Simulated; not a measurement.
# Cs2F6Se4, a composed functional: a self-consistent calculation at fixed positions

Program: an electronic-structure code (development build), plane waves with its own PAW datasets. The cell is a known structure type with other elements put in, at an estimated volume. It was generated, and needn't be a real material.

## Input

Lengths are in Å, energies in eV and positions fractional. Keys for the starting density, mixing and convergence are left out.

```yaml
crystal:
  lattice:
    - [0.0, 4.136094, 0.0]
    - [7.796271, -2.068047, 0.0]
    - [3.257278, 0.0, -7.821259]
  atoms:
    - { symbol: Cs, position: [0.1369, 0.2738, 0.9542] }
    - { symbol: Cs, position: [0.8631, 0.7262, 0.0458] }
    - { symbol: F, position: [0.5903, 0.1806, 0.3615] }
    - { symbol: F, position: [0.4097, 0.8194, 0.6385] }
    - { symbol: Se, position: [0.522, 0.044, 0.7704] }
    - { symbol: Se, position: [0.478, 0.956, 0.2296] }
    - { symbol: F, position: [0.0566, 0.1132, 0.6005] }
    - { symbol: F, position: [0.9434, 0.8868, 0.3995] }
    - { symbol: Se, position: [0.1945, 0.389, 0.3152] }
    - { symbol: Se, position: [0.8055, 0.611, 0.6848] }
    - { symbol: F, position: [0.6891, 0.3782, 0.5585] }
    - { symbol: F, position: [0.3109, 0.6218, 0.4415] }
kpoints:
  mp_grid: { grid: [5, 3, 3], shift: [0.5, 0.5, 0.0] }
magnetization:
  spin_polarized: false
scf:
  occupations: { method: fermi_dirac }
  lower_state_search: "off"
hamiltonian:
  pseudopotentials: { kind: paw }
  xc: { exchange: r2scan, correlation: pbesol }
basis:
  ecutwfc: 500
```

## Result

- Free energy: -38180.1841 eV per cell, -3181.6820 eV per atom (its zero depends on the PAW datasets)
- Energy extrapolated to zero smearing: -38179.9239 eV per cell
- Valence electrons: 124
- k-points at the start of the run: 23
- Spin: not polarised

Electrons near each atom are the smooth valence density's integral over a sphere (radii in Å: Cs 1.40, F 0.96, Se 1.40). The spheres may overlap, only waves up to 11 Å⁻¹ are summed, and the values aren't ionic charges.

| Atom | Electrons |
|---|---|
| Cs 1 | 6.69 |
| Cs 2 | 6.69 |
| F 3 | 6.54 |
| F 4 | 6.54 |
| Se 5 | 14.52 |
| Se 6 | 14.52 |
| F 7 | 6.54 |
| F 8 | 6.54 |
| Se 9 | 14.42 |
| Se 10 | 14.42 |
| F 11 | 6.54 |
| F 12 | 6.54 |

Long-wave Fourier components of the smooth valence density, as its integral over the cell times exp(-iG·r), in electrons:

| h k l | d, Å | Re | Im |
|---|---|---|---|
| 0 0 1 | 7.821 | -26.5 | 0.00 |
| 0 1 0 | 7.197 | 9.89 | 0.00 |
| 0 1 1 | 6.743 | 1.56 | 0.00 |
| 0 1 -1 | 4.503 | 13.2 | 0.00 |
| 0 1 2 | 4.175 | 0.27 | 0.00 |
| 1 0 0 | 3.975 | -13.7 | 0.00 |
| 1 -1 0 | 3.975 | -13.7 | 0.00 |
| 0 0 2 | 3.911 | -22.5 | 0.00 |
| 0 2 1 | 3.885 | 25.9 | 0.00 |
| 1 0 1 | 3.706 | -18.5 | 0.00 |
| 1 -1 -1 | 3.706 | -18.5 | 0.00 |
| 0 2 0 | 3.599 | 11.5 | 0.00 |
| 1 0 -1 | 3.401 | 18.1 | 0.00 |
| 1 -1 1 | 3.401 | 18.1 | 0.00 |

This state isn't known to be the ground state.
